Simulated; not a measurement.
# CdNi3N, LDA: a self-consistent calculation at fixed positions

Program: an electronic-structure code (development build), plane waves with its own PAW datasets. The cell is strained, with displaced atoms. It was generated, and needn't be a real material.

## Input

Lengths are in Å, energies in eV and positions fractional. Keys for the starting density, mixing and convergence are left out.

```yaml
crystal:
  lattice:
    - [3.896349, 0.013867, 0.003081]
    - [0.013867, 3.891324, 0.010442]
    - [0.003081, 0.010442, 3.905156]
  atoms:
    - { symbol: Cd, position: [0.012048, 0.001011, 0.008365] }
    - { symbol: Ni, position: [0.0007, 0.507416, 0.476034] }
    - { symbol: Ni, position: [0.496326, 0.997512, 0.489031] }
    - { symbol: Ni, position: [0.514164, 0.472162, 0.992419] }
    - { symbol: "N", position: [0.485804, 0.495458, 0.498808] }
kpoints:
  mp_grid: { grid: [5, 5, 5], shift: [0.0, 0.0, 0.0] }
magnetization:
  spin_polarized: false
scf:
  occupations: { method: fermi_dirac }
  lower_state_search: "off"
hamiltonian:
  pseudopotentials: { kind: paw }
  xc: lda
basis:
  ecutwfc: 420
```

## Result

- Free energy: -25812.3490 eV per cell, -5162.4698 eV per atom (its zero depends on the PAW datasets)
- Energy extrapolated to zero smearing: -25812.2893 eV per cell
- Valence electrons: 79
- k-points at the start of the run: 63
- Spin: not polarised

Electrons near each atom are the smooth valence density's integral over a sphere (radii in Å: Cd 1.40, Ni 1.38, N 1.02). The spheres may overlap, only waves up to 11 Å⁻¹ are summed, and the values aren't ionic charges.

| Atom | Electrons |
|---|---|
| Cd 1 | 18.92 |
| Ni 2 | 17.99 |
| Ni 3 | 17.99 |
| Ni 4 | 17.96 |
| N 5 | 4.95 |

Long-wave Fourier components of the smooth valence density, as its integral over the cell times exp(-iG·r), in electrons:

| h k l | d, Å | Re | Im |
|---|---|---|---|
| 0 0 1 | 3.905 | -3.22 | -3.45 |
| 1 0 0 | 3.896 | -3.36 | -0.60 |
| 0 1 0 | 3.891 | -3.15 | -1.90 |
| 0 1 1 | 2.764 | 2.91 | -3.30 |
| 1 1 0 | 2.763 | 2.55 | 0.62 |
| 1 0 1 | 2.760 | 2.60 | -1.49 |
| 1 0 -1 | 2.756 | 2.87 | 3.19 |
| 0 1 -1 | 2.749 | 2.46 | -2.87 |
| 1 -1 0 | 2.744 | 2.12 | -4.73 |
| 1 1 1 | 2.261 | 42.3 | 2.19 |
| 1 1 -1 | 2.250 | 42.3 | -2.80 |
| 1 -1 -1 | 2.248 | 41.8 | -5.78 |
| 1 -1 1 | 2.242 | 41.8 | -0.83 |
| 0 0 2 | 1.953 | 41.0 | 4.52 |

This state isn't known to be the ground state.
